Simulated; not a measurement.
# Eu2Cl4, PBE +U: a self-consistent calculation at fixed positions

Program: an electronic-structure code (development build), plane waves with its own PAW datasets. The cell is a known structure type with other elements put in, at an estimated volume. It was generated, and needn't be a real material.

## Input

Lengths are in Å, energies in eV and positions fractional. Keys for the starting density, mixing and convergence are left out.

```yaml
crystal:
  lattice:
    - [3.45429729, 3.45429729, 0.0]
    - [-3.45429729, 3.45429729, 0.0]
    - [0.0, 0.0, 6.90859458]
  atoms:
    - { symbol: Eu, position: [0.0, 0.0, 0.0], spin: 7.0 }
    - { symbol: Eu, position: [0.5, 0.5, 0.5], spin: 7.0 }
    - { symbol: Cl, position: [0.5, 0.0, 0.25] }
    - { symbol: Cl, position: [0.0, 0.5, 0.75] }
    - { symbol: Cl, position: [0.5, 0.0, 0.75] }
    - { symbol: Cl, position: [0.0, 0.5, 0.25] }
kpoints:
  mp_grid: { grid: [4, 4, 3], shift: [0.5, 0.5, 0.5] }
magnetization:
  spin_polarized: true
scf:
  occupations: { method: fermi_dirac, width: 0.0498 }
hamiltonian:
  pseudopotentials: { kind: paw }
  xc: pbe
  hubbard:
    projectors: all-electron-ortho-atomic
    sites: [{ species: Eu, l: f, u_eff: 5.21 }]
basis:
  ecutwfc: 420
```

## Result

- Free energy: -21865.0516 eV per cell, -3644.1753 eV per atom (its zero depends on the PAW datasets)
- Energy extrapolated to zero smearing: -21865.0516 eV per cell
- Valence electrons: 62
- k-points at the start of the run: 6
- Spin: collinear
- Total spin moment of the cell: about 14.0 μB

Electrons near each atom are the smooth valence density's integral over a sphere (radii in Å: Eu 1.40, Cl 1.28). The spheres may overlap, only waves up to 11 Å⁻¹ are summed, and the values aren't ionic charges. The spin moments are the program's own, from other spheres that don't overlap.

| Atom | Electrons | Spin moment, μB |
|---|---|---|
| Eu 1 | 14.80 | 6.90 |
| Eu 2 | 14.80 | 6.90 |
| Cl 3 | 6.27 | -0.01 |
| Cl 4 | 6.27 | -0.01 |
| Cl 5 | 6.27 | -0.01 |
| Cl 6 | 6.27 | -0.01 |

Long-wave Fourier components of the smooth valence density, as the integral over the cell of the density times exp(-iG·r), in electrons:

| h k l | d, Å | Re | Im |
|---|---|---|---|
| 0 1 1 | 3.989 | 24.0 | 0.00 |
| 0 1 -1 | 3.989 | 24.0 | 0.00 |
| 1 0 1 | 3.989 | 24.0 | 0.00 |
| 1 0 -1 | 3.989 | 24.0 | 0.00 |
| 0 0 2 | 3.454 | 4.90 | 0.00 |
| 1 1 0 | 3.454 | 4.90 | 0.00 |
| 1 -1 0 | 3.454 | 4.90 | 0.00 |
| 0 2 0 | 2.443 | 25.9 | 0.00 |
| 1 1 2 | 2.443 | 25.9 | 0.00 |
| 1 1 -2 | 2.443 | 25.9 | 0.00 |
| 1 -1 2 | 2.443 | 25.9 | 0.00 |
| 1 -1 -2 | 2.443 | 25.9 | 0.00 |
| 2 0 0 | 2.443 | 25.9 | 0.00 |
| 1 2 1 | 2.083 | 13.0 | 0.00 |

This state isn't known to be the ground state.
